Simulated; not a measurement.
# Pb2O9BiNb2, r2SCAN: a self-consistent calculation at fixed positions

Program: an electronic-structure code (development build), plane waves with its own PAW datasets. The cell is a known structure type with other elements put in, at an estimated volume. It was generated, and needn't be a real material.

## Input

Lengths are in Å, energies in eV and positions fractional. Keys for the starting density, mixing and convergence are left out.

```yaml
crystal:
  lattice:
    - [-2.783539, 2.789114, 0.0]
    - [2.783539, 0.0, 12.939502]
    - [2.783539, 2.789114, 0.0]
  atoms:
    - { symbol: Pb, position: [0.202, 0.404, 0.798] }
    - { symbol: Pb, position: [0.798, 0.596, 0.202] }
    - { symbol: O, position: [0.25, 0.5, 0.25] }
    - { symbol: O, position: [0.5, 0.0, 0.5] }
    - { symbol: Bi, position: [0.0, 0.0, 0.0] }
    - { symbol: O, position: [0.088, 0.176, 0.412] }
    - { symbol: O, position: [0.412, 0.824, 0.088] }
    - { symbol: Nb, position: [0.412, 0.824, 0.588] }
    - { symbol: Nb, position: [0.588, 0.176, 0.412] }
    - { symbol: O, position: [0.324, 0.648, 0.676] }
    - { symbol: O, position: [0.676, 0.352, 0.324] }
    - { symbol: O, position: [0.912, 0.824, 0.588] }
    - { symbol: O, position: [0.588, 0.176, 0.912] }
    - { symbol: O, position: [0.75, 0.5, 0.75] }
kpoints:
  mp_grid: { grid: [5, 2, 5], shift: [0.0, 0.0, 0.0] }
magnetization:
  spin_polarized: false
scf:
  occupations: { method: cold, width: 0.0654 }
  lower_state_search: "off"
hamiltonian:
  pseudopotentials: { kind: paw }
  xc: r2scan
basis:
  ecutwfc: 500
```

## Result

- Free energy: -50495.1599 eV per cell, -3606.7971 eV per atom (its zero depends on the PAW datasets)
- Energy extrapolated to zero smearing: -50495.1596 eV per cell
- Valence electrons: 123
- k-points at the start of the run: 18
- Spin: not polarised

Electrons near each atom are the smooth valence density's integral over a sphere (radii in Å: Pb 1.40, O 0.95, Bi 1.40, Nb 1.40). The spheres may overlap, only waves up to 11 Å⁻¹ are summed, and the values aren't ionic charges.

| Atom | Electrons |
|---|---|
| Pb 1 | 11.82 |
| Pb 2 | 11.82 |
| O 3 | 5.60 |
| O 4 | 5.59 |
| Bi 5 | 12.42 |
| O 6 | 5.76 |
| O 7 | 5.76 |
| Nb 8 | 11.66 |
| Nb 9 | 11.66 |
| O 10 | 5.44 |
| O 11 | 5.44 |
| O 12 | 5.76 |
| O 13 | 5.76 |
| O 14 | 5.60 |

Long-wave Fourier components of the smooth valence density, as its integral over the cell times exp(-iG·r), in electrons:

| h k l | d, Å | Re | Im |
|---|---|---|---|
| 0 1 0 | 12.940 | 0.83 | 0.00 |
| 0 2 0 | 6.470 | 8.22 | 0.00 |
| 0 3 0 | 4.313 | -18.3 | 0.00 |
| 1 0 0 | 3.896 | -8.57 | 0.00 |
| 1 -1 0 | 3.896 | -8.57 | 0.00 |
| 0 0 1 | 3.896 | -8.57 | 0.00 |
| 0 1 1 | 3.896 | -8.57 | 0.00 |
| 1 1 0 | 3.584 | 1.55 | 0.00 |
| 1 -2 0 | 3.584 | 1.55 | 0.00 |
| 0 1 -1 | 3.584 | 1.55 | 0.00 |
| 0 2 1 | 3.584 | 1.55 | 0.00 |
| 0 4 0 | 3.235 | -6.72 | 0.00 |
| 0 3 1 | 3.135 | 25.1 | 0.00 |
| 1 2 0 | 3.135 | 25.1 | 0.00 |

This state isn't known to be the ground state.
